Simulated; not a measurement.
# Ba2Ti2O6, r2SCAN: a self-consistent calculation at fixed positions

Program: an electronic-structure code (development build), plane waves with its own PAW datasets. The cell matches entry 9016084 of the Crystallography Open Database, at 1.042 times its volume per atom.

## Input

Lengths are in Å, energies in eV and positions fractional. Keys for the starting density, mixing and convergence are left out.

```yaml
crystal:
  lattice:
    - [-4.03881212, 2.87601012, 2.88488028]
    - [0.0, -2.87601012, 2.88488028]
    - [-4.03881212, -2.87601012, -2.88488028]
  atoms:
    - { symbol: Ba, position: [0.0, 0.0, 0.0] }
    - { symbol: Ba, position: [0.5, 0.0, 0.5] }
    - { symbol: Ti, position: [0.00395, 0.5079, 0.49605], spin: 1.0 }
    - { symbol: Ti, position: [0.50395, 0.5079, 0.99605], spin: 1.0 }
    - { symbol: O, position: [0.24605, 0.4921, 0.75395] }
    - { symbol: O, position: [0.74605, 0.4921, 0.25395] }
    - { symbol: O, position: [0.001255, 0.99371, 0.498745] }
    - { symbol: O, position: [0.501255, 0.99371, 0.998745] }
    - { symbol: O, position: [0.246855, 0.50251, 0.253145] }
    - { symbol: O, position: [0.746855, 0.50251, 0.753145] }
kpoints:
  mp_grid: { grid: [3, 5, 3], shift: [0.5, 0.5, 0.5] }
magnetization:
  spin_polarized: true
scf:
  occupations: { method: fermi_dirac }
hamiltonian:
  pseudopotentials: { kind: paw }
  xc: r2scan
total_charge: -2
basis:
  ecutwfc: 500
```

## Result

- Free energy: -20342.1345 eV per cell, -2034.2135 eV per atom (its zero depends on the PAW datasets)
- Energy extrapolated to zero smearing: -20342.0692 eV per cell
- Valence electrons: 82
- k-points at the start of the run: 16
- Spin: collinear
- Total spin moment of the cell: about 1.9 μB

Electrons near each atom are the smooth valence density's integral over a sphere (radii in Å: Ba 1.40, Ti 1.40, O 0.95). The spheres may overlap, only waves up to 11 Å⁻¹ are summed, and the values aren't ionic charges. The spin moments are the program's own, from other spheres that don't overlap.

| Atom | Electrons | Spin moment, μB |
|---|---|---|
| Ba 1 | 7.50 | 0.01 |
| Ba 2 | 7.50 | 0.01 |
| Ti 3 | 11.78 | 0.64 |
| Ti 4 | 11.78 | 0.64 |
| O 5 | 5.79 | -0.01 |
| O 6 | 5.79 | -0.01 |
| O 7 | 5.78 | 0.00 |
| O 8 | 5.78 | 0.00 |
| O 9 | 5.79 | -0.01 |
| O 10 | 5.79 | -0.01 |

Long-wave Fourier components of the smooth valence density, as its integral over the cell times exp(-iG·r), in electrons:

| h k l | d, Å | Re | Im |
|---|---|---|---|
| 0 1 0 | 4.074 | -17.5 | 0.94 |
| 1 0 -1 | 4.074 | -17.5 | 0.94 |
| 1 0 1 | 4.039 | -17.6 | 0.00 |
| 1 1 -1 | 2.885 | 11.4 | -0.96 |
| 1 -1 -1 | 2.876 | 11.5 | 0.00 |
| 0 0 2 | 2.868 | 11.4 | 1.64 |
| 1 1 1 | 2.868 | 11.4 | -1.64 |
| 1 -1 1 | 2.868 | 11.4 | 1.64 |
| 2 0 0 | 2.868 | 11.4 | -1.64 |
| 0 1 -2 | 2.348 | 14.5 | 2.28 |
| 2 1 0 | 2.348 | 14.5 | 2.28 |
| 0 1 2 | 2.343 | 14.4 | 0.00 |
| 2 -1 0 | 2.343 | 14.4 | 0.00 |
| 0 2 0 | 2.037 | 30.6 | -0.05 |

This state isn't known to be the ground state.
